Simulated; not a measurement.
# Pt2Pd2, a composed functional: a self-consistent calculation at fixed positions

Program: an electronic-structure code (development build), plane waves with its own PAW datasets. The cell is a known structure type with other elements put in, at an estimated volume. It was generated, and needn't be a real material.

## Input

Lengths are in Å, energies in eV and positions fractional. Keys for the starting density, mixing and convergence are left out.

```yaml
crystal:
  lattice:
    - [3.23056988, 0.0, 0.0]
    - [1.61528494, -4.78389795, 0.0]
    - [0.0, 0.0, -4.05370106]
  atoms:
    - { symbol: Pt, position: [0.135, 0.73, 0.75] }
    - { symbol: Pt, position: [0.865, 0.27, 0.25] }
    - { symbol: Pd, position: [0.435, 0.13, 0.75] }
    - { symbol: Pd, position: [0.565, 0.87, 0.25] }
kpoints:
  mp_grid: { grid: [6, 4, 5], shift: [0.0, 0.5, 0.5] }
magnetization:
  spin_polarized: false
scf:
  occupations: { method: fermi_dirac, width: 0.0826 }
  lower_state_search: "off"
hamiltonian:
  pseudopotentials: { kind: paw }
  xc: { exchange: { rpbe: 0.65, slater: 0.35 }, correlation: pbesol }
basis:
  ecutwfc: 420
```

## Result

- Free energy: -38680.8397 eV per cell, -9670.2099 eV per atom (its zero depends on the PAW datasets)
- Energy extrapolated to zero smearing: -38680.7606 eV per cell
- Valence electrons: 72
- k-points at the start of the run: 36
- Spin: not polarised

Electrons near each atom are the smooth valence density's integral over a sphere (radii in Å: Pt 1.40, Pd 1.40). The spheres may overlap, only waves up to 11 Å⁻¹ are summed, and the values aren't ionic charges.

| Atom | Electrons |
|---|---|
| Pt 1 | 17.00 |
| Pt 2 | 17.00 |
| Pd 3 | 17.82 |
| Pd 4 | 17.82 |

Long-wave Fourier components of the smooth valence density, as its integral over the cell times exp(-iG·r), in electrons:

| h k l | d, Å | Re | Im |
|---|---|---|---|
| 0 1 0 | 4.784 | 16.8 | 0.00 |
| 0 1 1 | 3.093 | -4.78 | 0.00 |
| 0 1 -1 | 3.093 | 4.78 | 0.00 |
| 1 0 0 | 3.061 | -6.98 | 0.00 |
| 1 1 0 | 3.061 | -6.98 | 0.00 |
| 1 0 1 | 2.443 | 20.5 | 0.00 |
| 1 0 -1 | 2.443 | -20.5 | 0.00 |
| 1 1 1 | 2.443 | -20.5 | 0.00 |
| 1 1 -1 | 2.443 | 20.5 | 0.00 |
| 0 2 0 | 2.392 | -17.4 | 0.00 |
| 1 2 0 | 2.270 | -18.9 | 0.00 |
| 1 -1 0 | 2.270 | -18.9 | 0.00 |
| 0 2 1 | 2.060 | 18.6 | 0.00 |
| 0 2 -1 | 2.060 | -18.6 | 0.00 |

This state isn't known to be the ground state.
